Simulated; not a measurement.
# La2Ge4, PBE: a self-consistent calculation at fixed positions

Program: an electronic-structure code (development build), plane waves with its own PAW datasets. The cell is a known structure type with other elements put in, then strained and with its atoms displaced. It was generated, and needn't be a real material.

## Input

Lengths are in Å, energies in eV and positions fractional. Keys for the starting density, mixing and convergence are left out.

```yaml
crystal:
  lattice:
    - [4.164552, -0.101906, 0.040919]
    - [2.282658, -8.490282, -0.121494]
    - [-0.03952, -0.069724, -4.063461]
  atoms:
    - { symbol: La, position: [0.111523, 0.815161, 0.758027] }
    - { symbol: La, position: [0.910826, 0.209939, 0.245254] }
    - { symbol: Ge, position: [0.706061, 0.506333, 0.7591] }
    - { symbol: Ge, position: [0.212997, 0.490315, 0.26937] }
    - { symbol: Ge, position: [0.46258, 0.10082, 0.751522] }
    - { symbol: Ge, position: [0.583503, 0.908237, 0.243185] }
kpoints:
  mp_grid: { grid: [5, 2, 5], shift: [0.0, 0.5, 0.5] }
magnetization:
  spin_polarized: false
scf:
  occupations: { method: fermi_dirac }
  lower_state_search: "off"
hamiltonian:
  pseudopotentials: { kind: paw }
  xc: pbe
basis:
  ecutwfc: 420
```

## Result

- Free energy: -29683.1941 eV per cell, -4947.1990 eV per atom (its zero depends on the PAW datasets)
- Energy extrapolated to zero smearing: -29683.1357 eV per cell
- Valence electrons: 78
- k-points at the start of the run: 25
- Spin: not polarised

Electrons near each atom are the smooth valence density's integral over a sphere (radii in Å: La 1.40, Ge 1.40). The spheres may overlap, only waves up to 11 Å⁻¹ are summed, and the values aren't ionic charges.

| Atom | Electrons |
|---|---|
| La 1 | 8.30 |
| La 2 | 8.33 |
| Ge 3 | 12.71 |
| Ge 4 | 12.68 |
| Ge 5 | 13.07 |
| Ge 6 | 13.10 |

Long-wave Fourier components of the smooth valence density, as its integral over the cell times exp(-iG·r), in electrons:

| h k l | d, Å | Re | Im |
|---|---|---|---|
| 0 1 0 | 8.428 | 1.50 | -1.39 |
| 0 2 0 | 4.214 | 20.6 | 1.60 |
| 1 1 0 | 4.086 | -12.3 | 2.09 |
| 0 0 1 | 4.061 | 0.35 | 0.07 |
| 1 0 0 | 3.994 | -11.3 | 2.21 |
| 0 1 1 | 3.709 | 2.30 | 0.78 |
| 0 1 -1 | 3.610 | 0.08 | 0.01 |
| 1 2 0 | 3.424 | -14.7 | 3.90 |
| 1 -1 0 | 3.268 | -12.3 | 1.66 |
| 0 2 1 | 2.976 | 14.6 | 0.05 |
| 1 1 -1 | 2.898 | -9.55 | -7.91 |
| 1 0 -1 | 2.889 | 6.24 | 7.85 |
| 0 2 -1 | 2.875 | -15.7 | 0.39 |
| 1 1 1 | 2.863 | 9.99 | 4.65 |

This state isn't known to be the ground state.
